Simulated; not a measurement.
# Pd4Re6K2, a composed functional: a self-consistent calculation at fixed positions

Program: an electronic-structure code (development build), plane waves with its own PAW datasets. The cell is disordered. It was generated, and needn't be a real material.

## Input

Lengths are in Å, energies in eV and positions fractional. Keys for the starting density, mixing and convergence are left out.

```yaml
crystal:
  lattice:
    - [5.506806, -0.014686, -0.529563]
    - [0.504259, 6.458005, -0.005392]
    - [0.199589, -0.257487, 6.336386]
  atoms:
    - { symbol: Pd, position: [0.599082, 0.809532, 0.785978] }
    - { symbol: Pd, position: [0.538675, 0.036099, 0.474285] }
    - { symbol: Pd, position: [0.589644, 0.055814, 0.090867] }
    - { symbol: Pd, position: [0.790512, 0.406425, 0.29618] }
    - { symbol: Re, position: [0.235963, 0.069318, 0.760521] }
    - { symbol: Re, position: [0.823311, 0.276282, 0.672329] }
    - { symbol: Re, position: [0.038634, 0.104845, 0.124049] }
    - { symbol: Re, position: [0.928473, 0.565098, 0.965321] }
    - { symbol: Re, position: [0.338599, 0.784993, 0.214802] }
    - { symbol: Re, position: [0.389811, 0.470243, 0.473795] }
    - { symbol: K, position: [0.970729, 0.768279, 0.506884] }
    - { symbol: K, position: [0.43596, 0.442154, 0.930857] }
kpoints:
  mp_grid: { grid: [3, 3, 3], shift: [0.5, 0.0, 0.0] }
magnetization:
  spin_polarized: false
scf:
  occupations: { method: cold, width: 0.0434 }
  lower_state_search: "off"
hamiltonian:
  pseudopotentials: { kind: paw }
  xc: { exchange: b88, correlation: vwn5 }
basis:
  ecutwfc: 420
```

## Result

- Free energy: -97243.5375 eV per cell, -8103.6281 eV per atom (its zero depends on the PAW datasets)
- Energy extrapolated to zero smearing: -97243.5378 eV per cell
- Valence electrons: 180
- k-points at the start of the run: 14
- Spin: not polarised

Electrons near each atom are the smooth valence density's integral over a sphere (radii in Å: Pd 1.40, Re 1.40, K 1.40). The spheres may overlap, only waves up to 11 Å⁻¹ are summed, and the values aren't ionic charges.

| Atom | Electrons |
|---|---|
| Pd 1 | 17.58 |
| Pd 2 | 17.73 |
| Pd 3 | 17.67 |
| Pd 4 | 17.60 |
| Re 5 | 13.65 |
| Re 6 | 13.60 |
| Re 7 | 13.53 |
| Re 8 | 13.48 |
| Re 9 | 13.63 |
| Re 10 | 13.44 |
| K 11 | 8.17 |
| K 12 | 8.32 |

Long-wave Fourier components of the smooth valence density, as its integral over the cell times exp(-iG·r), in electrons:

| h k l | d, Å | Re | Im |
|---|---|---|---|
| 0 1 0 | 6.456 | 15.2 | -9.01 |
| 0 0 1 | 6.328 | 2.65 | -4.19 |
| 1 0 0 | 5.506 | -23.1 | 17.7 |
| 0 1 -1 | 4.598 | 9.44 | 0.33 |
| 0 1 1 | 4.444 | 0.51 | 8.40 |
| 1 1 0 | 4.348 | -8.84 | -17.7 |
| 1 0 -1 | 4.286 | 10.2 | 0.98 |
| 1 -1 0 | 4.047 | -29.2 | 0.41 |
| 1 0 1 | 4.033 | 9.73 | -1.58 |
| 1 1 -1 | 3.710 | -11.9 | 7.64 |
| 1 1 1 | 3.470 | -4.92 | -26.6 |
| 1 -1 -1 | 3.447 | 8.76 | -17.3 |
| 1 -1 1 | 3.373 | -1.50 | 23.1 |
| 0 2 0 | 3.228 | 20.9 | -0.61 |

This state isn't known to be the ground state.
